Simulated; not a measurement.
# MoSe, PBE: a self-consistent calculation at fixed positions

Program: an electronic-structure code (development build), plane waves with its own PAW datasets. The cell is a known structure type with other elements put in, then strained and with its atoms displaced. It was generated, and needn't be a real material.

## Input

Lengths are in Å, energies in eV and positions fractional. Keys for the starting density, mixing and convergence are left out.

```yaml
crystal:
  lattice:
    - [-0.022943, 2.591685, 2.669367]
    - [2.530868, 0.040556, 2.605868]
    - [2.633128, 2.630445, -0.061703]
  atoms:
    - { symbol: Mo, position: [0.00235, 0.992846, 0.006459] }
    - { symbol: Se, position: [0.494629, 0.475283, 0.535018] }
kpoints:
  mp_grid: { grid: [6, 6, 6], shift: [0.5, 0.5, 0.5] }
magnetization:
  spin_polarized: false
scf:
  occupations: { method: fermi_dirac, width: 0.0752 }
  lower_state_search: "off"
hamiltonian:
  pseudopotentials: { kind: paw }
  xc: pbe
basis:
  ecutwfc: 420
```

## Result

- Free energy: -10423.9808 eV per cell, -5211.9904 eV per atom (its zero depends on the PAW datasets)
- Energy extrapolated to zero smearing: -10423.9516 eV per cell
- Valence electrons: 30
- k-points at the start of the run: 108
- Spin: not polarised

Electrons near each atom are the smooth valence density's integral over a sphere (radii in Å: Mo 1.40, Se 1.40). The spheres may overlap, only waves up to 11 Å⁻¹ are summed, and the values aren't ionic charges.

| Atom | Electrons |
|---|---|
| Mo 1 | 12.65 |
| Se 2 | 15.40 |

Long-wave Fourier components of the smooth valence density, as its integral over the cell times exp(-iG·r), in electrons:

| h k l | d, Å | Re | Im |
|---|---|---|---|
| 0 0 1 | 3.099 | -2.84 | 2.13 |
| 1 0 0 | 3.037 | -3.11 | -0.49 |
| 1 1 1 | 3.005 | -3.12 | 0.26 |
| 0 1 0 | 2.942 | -3.01 | -1.34 |
| 1 1 0 | 2.666 | 16.6 | 2.07 |
| 0 1 1 | 2.590 | 16.2 | -0.59 |
| 1 0 1 | 2.590 | 16.1 | -2.16 |
| 1 0 -1 | 1.904 | 11.2 | 1.96 |
| 1 1 2 | 1.860 | 10.8 | -1.99 |
| 2 1 1 | 1.859 | 11.0 | -0.08 |
| 0 1 -1 | 1.856 | 10.5 | 2.97 |
| 1 2 1 | 1.815 | 10.6 | 1.00 |
| 1 -1 0 | 1.804 | 10.5 | -1.06 |
| 1 1 -1 | 1.625 | -2.90 | -2.26 |

This state isn't known to be the ground state.
